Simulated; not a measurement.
# Si2Mn, PBE with spin-orbit coupling: a self-consistent calculation at fixed positions

Program: an electronic-structure code (development build), plane waves with its own PAW datasets. The cell is a known structure type with other elements put in, then strained and with its atoms displaced. It was generated, and needn't be a real material.

## Input

Lengths are in Å, energies in eV and positions fractional. Keys for the starting density, mixing and convergence are left out.

```yaml
crystal:
  lattice:
    - [3.49662, 0.029109, 0.004164]
    - [-1.723101, 3.026222, 0.011008]
    - [0.004397, 0.01596, 3.73669]
  atoms:
    - { symbol: Si, position: [0.365916, 0.675919, 0.464044] }
    - { symbol: Si, position: [0.704524, 0.357962, 0.51916] }
    - { symbol: Mn, position: [0.02771, 0.004988, 0.997389], spin: 4.5, spin_axis: [0.00118, 0.00427, 0.99999] }
kpoints:
  mp_grid: { grid: [6, 6, 5], shift: [0.0, 0.0, 0.0] }
magnetization:
  noncollinear: true
  spin_orbit: true
scf:
  occupations: { method: fermi_dirac }
hamiltonian:
  pseudopotentials: { kind: paw_fr }
  xc: pbe
basis:
  ecutwfc: 420
```

## Result

- Free energy: -5167.5824 eV per cell, -1722.5275 eV per atom (its zero depends on the PAW datasets)
- Energy extrapolated to zero smearing: -5167.5546 eV per cell
- Valence electrons: 23
- k-points at the start of the run: 180
- Spin: spinor wavefunctions
- Total spin moment of the cell: about (0.0, 0.0, 3.3) μB

Electrons near each atom are the smooth valence density's integral over a sphere (radii in Å: Si 1.40, Mn 1.40). The spheres may overlap, only waves up to 11 Å⁻¹ are summed, and the values aren't ionic charges. The spin moments are the program's own, under a smooth weight round each atom that overlaps its neighbours', so an atom can show some of a neighbour's spin and they needn't add up to the total.

| Atom | Electrons | Spin moment (x, y, z), μB |
|---|---|---|
| Si 1 | 4.48 | 0.00, 0.00, 0.01 |
| Si 2 | 4.48 | 0.00, 0.00, 0.01 |
| Mn 3 | 14.36 | 0.00, 0.01, 3.09 |

Long-wave Fourier components of the smooth valence density, as its integral over the cell times exp(-iG·r), in electrons:

| h k l | d, Å | Re | Im |
|---|---|---|---|
| 0 0 1 | 3.737 | 8.06 | 0.00 |
| 1 0 0 | 3.053 | 9.22 | -1.56 |
| 0 1 0 | 3.040 | 9.20 | -0.18 |
| 1 -1 0 | 3.010 | 9.25 | -1.36 |
| 1 0 1 | 2.372 | 9.01 | -1.44 |
| 0 1 1 | 2.368 | 9.40 | -0.17 |
| 1 0 -1 | 2.357 | 9.11 | -1.80 |
| 0 1 -1 | 2.349 | 9.08 | -0.47 |
| 1 -1 -1 | 2.346 | 8.88 | -1.43 |
| 1 -1 1 | 2.341 | 9.12 | -1.13 |
| 0 0 2 | 1.868 | 7.05 | 0.24 |
| 1 1 0 | 1.766 | 6.11 | -1.23 |
| 2 -1 0 | 1.748 | 5.78 | -1.89 |
| 1 -2 0 | 1.741 | 6.02 | -0.71 |

This state isn't known to be the ground state.
